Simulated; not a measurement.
# Ni8Y4, PBE: a self-consistent calculation at fixed positions

Program: an electronic-structure code (development build), plane waves with its own PAW datasets. The cell is a slab in vacuum. It was generated, and needn't be a real material.

## Input

Lengths are in Å, energies in eV and positions fractional. Keys for the starting density, mixing and convergence are left out.

```yaml
crystal:
  lattice:
    - [4.225989, 0.0, 0.0]
    - [-2.19155, -4.68425, 0.0]
    - [0.0, 0.0, 18.244429]
  atoms:
    - { symbol: Ni, position: [0.188033, 0.202929, 0.022725] }
    - { symbol: Ni, position: [0.60475, 0.161534, 0.281022] }
    - { symbol: Ni, position: [0.351631, 0.581542, 0.124072] }
    - { symbol: Ni, position: [0.751061, 0.534212, 0.382178] }
    - { symbol: Ni, position: [0.959645, 0.762151, 0.082251] }
    - { symbol: Ni, position: [0.343306, 0.7061, 0.339609] }
    - { symbol: Ni, position: [0.193266, 0.331635, 0.237989] }
    - { symbol: Ni, position: [0.603927, 0.283554, 0.499377] }
    - { symbol: "Y", position: [0.900238, 0.745559, 0.236039] }
    - { symbol: "Y", position: [0.298701, 0.6791, 0.491799] }
    - { symbol: "Y", position: [0.65526, 0.184667, 0.123138] }
    - { symbol: "Y", position: [0.041871, 0.113563, 0.385288] }
kpoints:
  mp_grid: { grid: [5, 4, 1], shift: [0.5, 0.5, 0.0] }
magnetization:
  spin_polarized: false
scf:
  occupations: { method: fermi_dirac }
  lower_state_search: "off"
hamiltonian:
  pseudopotentials: { kind: paw }
  xc: pbe
basis:
  ecutwfc: 420
```

## Result

- Free energy: -62111.9837 eV per cell, -5175.9986 eV per atom (its zero depends on the PAW datasets)
- Energy extrapolated to zero smearing: -62111.7758 eV per cell
- Valence electrons: 188
- k-points at the start of the run: 10
- Spin: not polarised

Electrons near each atom are the smooth valence density's integral over a sphere (radii in Å: Ni 1.38, Y 1.40). The spheres may overlap, only waves up to 11 Å⁻¹ are summed, and the values aren't ionic charges.

| Atom | Electrons |
|---|---|
| Ni 1 | 17.29 |
| Ni 2 | 17.79 |
| Ni 3 | 17.71 |
| Ni 4 | 17.81 |
| Ni 5 | 17.58 |
| Ni 6 | 17.82 |
| Ni 7 | 17.79 |
| Ni 8 | 17.46 |
| Y 9 | 9.02 |
| Y 10 | 8.88 |
| Y 11 | 8.96 |
| Y 12 | 9.00 |

Long-wave Fourier components of the smooth valence density, as its integral over the cell times exp(-iG·r), in electrons:

| h k l | d, Å | Re | Im |
|---|---|---|---|
| 0 0 1 | 18.244 | -6.91 | -112 |
| 0 0 2 | 9.122 | 5.55 | -0.80 |
| 0 0 3 | 6.082 | 7.22 | -27.7 |
| 0 1 0 | 4.684 | -25.2 | -13.3 |
| 0 0 4 | 4.561 | 6.14 | -32.5 |
| 0 1 1 | 4.537 | 10.8 | 20.0 |
| 0 1 -1 | 4.537 | 12.6 | -13.1 |
| 0 1 2 | 4.167 | 1.29 | -4.71 |
| 0 1 -2 | 4.167 | -1.61 | -2.10 |
| 1 -1 0 | 3.876 | 2.62 | -7.96 |
| 1 0 0 | 3.828 | -9.34 | -13.9 |
| 1 -1 1 | 3.792 | 34.4 | 13.5 |
| 1 -1 -1 | 3.792 | 23.5 | 10.2 |
| 1 0 1 | 3.746 | 17.9 | -18.7 |

This state isn't known to be the ground state.
